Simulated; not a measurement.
# B2Sc3Lu, PBE: a self-consistent calculation at fixed positions

Program: an electronic-structure code (development build), plane waves with its own PAW datasets. The cell is a known structure type with other elements put in, at an estimated volume. It was generated, and needn't be a real material.

## Input

Lengths are in Å, energies in eV and positions fractional. Keys for the starting density, mixing and convergence are left out.

```yaml
crystal:
  lattice:
    - [5.845691, 0.0, 0.0]
    - [-2.922846, 5.062519, 0.0]
    - [0.0, 0.0, 3.283446]
  atoms:
    - { symbol: B, position: [0.3333, 0.6667, 0.0] }
    - { symbol: B, position: [0.6666, 0.3333, 0.0] }
    - { symbol: Sc, position: [0.5, 0.0, 0.5] }
    - { symbol: Sc, position: [0.5, 0.5, 0.5] }
    - { symbol: Sc, position: [0.0, 0.5, 0.5] }
    - { symbol: Lu, position: [0.0, 0.0, 0.0] }
kpoints:
  mp_grid: { grid: [4, 4, 6], shift: [0.0, 0.0, 0.5] }
magnetization:
  spin_polarized: false
scf:
  occupations: { method: fermi_dirac }
  lower_state_search: "off"
hamiltonian:
  pseudopotentials: { kind: paw }
  xc: pbe
basis:
  ecutwfc: 420
```

## Result

- Free energy: -21451.6624 eV per cell, -3575.2771 eV per atom (its zero depends on the PAW datasets)
- Energy extrapolated to zero smearing: -21451.5744 eV per cell
- Valence electrons: 64
- k-points at the start of the run: 21
- Spin: not polarised

Electrons near each atom are the smooth valence density's integral over a sphere (radii in Å: B 1.15, Sc 1.40, Lu 1.40). The spheres may overlap, only waves up to 11 Å⁻¹ are summed, and the values aren't ionic charges.

| Atom | Electrons |
|---|---|
| B 1 | 2.84 |
| B 2 | 2.84 |
| Sc 3 | 9.93 |
| Sc 4 | 9.92 |
| Sc 5 | 9.92 |
| Lu 6 | 22.90 |

Long-wave Fourier components of the smooth valence density, as its integral over the cell times exp(-iG·r), in electrons:

| h k l | d, Å | Re | Im |
|---|---|---|---|
| 0 1 0 | 5.062 | 10.1 | 0.00 |
| 1 0 0 | 5.062 | 10.1 | 0.00 |
| 1 -1 0 | 5.062 | 10.1 | 0.00 |
| 0 0 1 | 3.283 | 0.86 | 0.00 |
| 1 1 0 | 2.923 | 13.7 | 0.00 |
| 1 -2 0 | 2.923 | 13.7 | 0.00 |
| 2 -1 0 | 2.923 | 13.7 | 0.00 |
| 0 1 1 | 2.755 | 21.0 | 0.00 |
| 0 1 -1 | 2.755 | 21.0 | 0.00 |
| 1 0 1 | 2.755 | 21.0 | 0.00 |
| 1 0 -1 | 2.755 | 21.0 | 0.00 |
| 1 -1 1 | 2.755 | 21.0 | 0.00 |
| 1 -1 -1 | 2.755 | 21.0 | 0.00 |
| 0 2 0 | 2.531 | 30.5 | 0.00 |

This state isn't known to be the ground state.
